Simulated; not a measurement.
# In2Li2, HSE06: a self-consistent calculation at fixed positions

Program: an electronic-structure code (development build), plane waves with its own PAW datasets. The cell is a known structure type with other elements put in, then strained and with its atoms displaced. It was generated, and needn't be a real material.

## Input

Lengths are in Å, energies in eV and positions fractional. Keys for the starting density, mixing and convergence are left out.

```yaml
crystal:
  lattice:
    - [0.00082, 3.44752, 3.422619]
    - [3.360657, 0.006905, 3.416533]
    - [3.393371, 3.474149, -0.025809]
  atoms:
    - { symbol: In, position: [0.986591, 0.954847, 0.030614] }
    - { symbol: In, position: [0.17423, 0.295778, 0.282569] }
    - { symbol: Li, position: [0.535536, 0.506978, 0.455556] }
    - { symbol: Li, position: [0.748747, 0.760853, 0.812462] }
kpoints:
  mp_grid: { grid: [3, 3, 3], shift: [0, 0, 0] }
magnetization:
  spin_polarized: false
scf:
  occupations: { method: methfessel_paxton, width: 0.0281 }
hamiltonian:
  pseudopotentials: { kind: paw }
  xc: hse06
basis:
  ecutwfc: 420
```

## Result

The hybrid ran on the mesh above. Its free energy and density were then corrected to a 5×5×5 mesh, by adding the change that a PBE run showed between the two meshes.

- Free energy: -11613.5759 eV per cell, -2903.3940 eV per atom (its zero depends on the PAW datasets)
- Valence electrons: 32
- k-points at the start of the run: 14
- Spin: not polarised

Electrons near each atom are the smooth valence density's integral over a sphere (radii in Å: In 1.40, Li 1.40). The spheres may overlap, only waves up to 11 Å⁻¹ are summed, and the values aren't ionic charges.

| Atom | Electrons |
|---|---|
| In 1 | 11.56 |
| In 2 | 11.56 |
| Li 3 | 2.66 |
| Li 4 | 2.64 |

Long-wave Fourier components of the smooth valence density, as its integral over the cell times exp(-iG·r), in electrons:

| h k l | d, Å | Re | Im |
|---|---|---|---|
| 0 0 1 | 3.984 | 6.05 | -9.58 |
| 1 1 1 | 3.944 | 6.20 | 8.98 |
| 1 0 0 | 3.943 | 11.4 | -4.85 |
| 0 1 0 | 3.933 | 4.34 | -4.12 |
| 1 0 1 | 3.457 | 0.41 | -2.32 |
| 1 1 0 | 3.432 | -0.49 | 1.03 |
| 0 1 1 | 3.376 | 1.12 | 6.06 |
| 0 1 -1 | 2.443 | 14.5 | 2.28 |
| 2 1 1 | 2.429 | 14.3 | 3.20 |
| 1 1 2 | 2.427 | 14.6 | -2.17 |
| 1 0 -1 | 2.418 | 13.4 | 5.30 |
| 1 -1 0 | 2.404 | 13.3 | 2.75 |
| 1 2 1 | 2.396 | 14.0 | -0.02 |
| 1 0 2 | 2.090 | 1.89 | 1.89 |

This state isn't known to be the ground state.
